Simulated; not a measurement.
# NdPb3, PBE: a self-consistent calculation at fixed positions

Program: an electronic-structure code (development build), plane waves with its own PAW datasets. The cell is strained, with displaced atoms. It was generated, and needn't be a real material.

## Input

Lengths are in Å, energies in eV and positions fractional. Keys for the starting density, mixing and convergence are left out.

```yaml
crystal:
  lattice:
    - [4.772108, -0.048022, -0.018111]
    - [-0.048022, 4.872674, 0.01795]
    - [-0.018111, 0.01795, 4.793594]
  atoms:
    - { symbol: Nd, position: [0.014867, 0.008723, 0.985695] }
    - { symbol: Pb, position: [0.999623, 0.507855, 0.485738] }
    - { symbol: Pb, position: [0.494596, 0.008234, 0.49678] }
    - { symbol: Pb, position: [0.493891, 0.48217, 0.002947] }
kpoints:
  mp_grid: { grid: [4, 4, 4], shift: [0.0, 0.5, 0.5] }
magnetization:
  spin_polarized: false
scf:
  occupations: { method: fermi_dirac }
  lower_state_search: "off"
hamiltonian:
  pseudopotentials: { kind: paw }
  xc: pbe
basis:
  ecutwfc: 420
```

## Result

- Free energy: -43050.1613 eV per cell, -10762.5403 eV per atom (its zero depends on the PAW datasets)
- Energy extrapolated to zero smearing: -43049.8676 eV per cell
- Valence electrons: 56
- k-points at the start of the run: 32
- Spin: not polarised

Electrons near each atom are the smooth valence density's integral over a sphere (radii in Å: Nd 1.40, Pb 1.40). The spheres may overlap, only waves up to 11 Å⁻¹ are summed, and the values aren't ionic charges.

| Atom | Electrons |
|---|---|
| Nd 1 | 11.56 |
| Pb 2 | 12.08 |
| Pb 3 | 12.09 |
| Pb 4 | 12.09 |

Long-wave Fourier components of the smooth valence density, as the integral over the cell of the density times exp(-iG·r), in electrons:

| h k l | d, Å | Re | Im |
|---|---|---|---|
| 0 1 0 | 4.872 | -0.57 | -1.78 |
| 0 0 1 | 4.793 | -0.64 | -0.46 |
| 1 0 0 | 4.771 | -0.68 | -1.68 |
| 1 -1 0 | 3.443 | -0.92 | -2.09 |
| 0 1 1 | 3.429 | -0.91 | 0.07 |
| 0 1 -1 | 3.404 | -1.03 | -2.76 |
| 1 0 -1 | 3.394 | -1.04 | -1.01 |
| 1 1 0 | 3.375 | -1.15 | 0.67 |
| 1 0 1 | 3.369 | -0.95 | -0.52 |
| 1 -1 -1 | 2.811 | 26.8 | -0.96 |
| 1 -1 1 | 2.783 | 26.4 | 1.36 |
| 1 1 -1 | 2.760 | 25.9 | -1.43 |
| 1 1 1 | 2.760 | 26.2 | 0.85 |
| 0 2 0 | 2.436 | 21.9 | -0.42 |

This state isn't known to be the ground state. Spin polarisation was switched off, and a magnetic state may lie much lower.
